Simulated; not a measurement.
# NiCr2S4, PBE: a self-consistent calculation at fixed positions

Program: an electronic-structure code (development build), plane waves with its own PAW datasets. The cell is strained, with displaced atoms. It was generated, and needn't be a real material.

## Input

Lengths are in Å, energies in eV and positions fractional. Keys for the starting density, mixing and convergence are left out.

```yaml
crystal:
  lattice:
    - [-0.072498, 3.444009, 0.055842]
    - [6.160794, -0.125918, -0.059124]
    - [-2.955351, 1.691867, -5.287113]
  atoms:
    - { symbol: Ni, position: [0.484499, 0.504453, 0.003448] }
    - { symbol: Cr, position: [0.245611, 0.770522, 0.516267] }
    - { symbol: Cr, position: [0.74354, 0.235, 0.49006] }
    - { symbol: S, position: [0.860738, 0.472974, 0.266859] }
    - { symbol: S, position: [0.140384, 0.521084, 0.740809] }
    - { symbol: S, position: [0.399174, 0.942528, 0.235212] }
    - { symbol: S, position: [0.605475, 0.055348, 0.761491] }
kpoints:
  mp_grid: { grid: [5, 4, 4], shift: [0.0, 0.5, 0.5] }
magnetization:
  spin_polarized: false
scf:
  occupations: { method: fermi_dirac }
  lower_state_search: "off"
hamiltonian:
  pseudopotentials: { kind: paw }
  xc: pbe
basis:
  ecutwfc: 420
```

## Result

- Free energy: -16205.8158 eV per cell, -2315.1165 eV per atom (its zero depends on the PAW datasets)
- Energy extrapolated to zero smearing: -16205.6329 eV per cell
- Valence electrons: 70
- k-points at the start of the run: 40
- Spin: not polarised

Electrons near each atom are the smooth valence density's integral over a sphere (radii in Å: Ni 1.38, Cr 1.40, S 1.32). The spheres may overlap, only waves up to 11 Å⁻¹ are summed, and the values aren't ionic charges.

| Atom | Electrons |
|---|---|
| Ni 1 | 17.72 |
| Cr 2 | 13.44 |
| Cr 3 | 13.48 |
| S 4 | 5.41 |
| S 5 | 5.43 |
| S 6 | 5.36 |
| S 7 | 5.38 |

Long-wave Fourier components of the smooth valence density, as the integral over the cell of the density times exp(-iG·r), in electrons:

| h k l | d, Å | Re | Im |
|---|---|---|---|
| 0 1 0 | 5.423 | -14.0 | 0.30 |
| 0 0 1 | 5.341 | -7.76 | 0.15 |
| 0 1 -1 | 5.244 | -17.2 | 0.20 |
| 1 0 0 | 3.306 | -15.2 | -1.33 |
| 1 0 1 | 3.244 | -11.9 | -1.16 |
| 0 1 1 | 3.135 | -15.5 | 0.87 |
| 0 2 -1 | 3.076 | 27.3 | -0.90 |
| 1 -1 1 | 3.056 | 27.3 | 2.20 |
| 0 1 -2 | 3.031 | -14.7 | 0.18 |
| 1 1 0 | 2.953 | 26.5 | 1.23 |
| 0 2 0 | 2.711 | 3.27 | 0.07 |
| 1 -1 0 | 2.709 | -11.7 | 0.88 |
| 0 0 2 | 2.670 | 21.6 | -1.12 |
| 0 2 -2 | 2.622 | -11.1 | -0.52 |

This state isn't known to be the ground state. Spin polarisation was switched off, and a magnetic state may lie much lower.
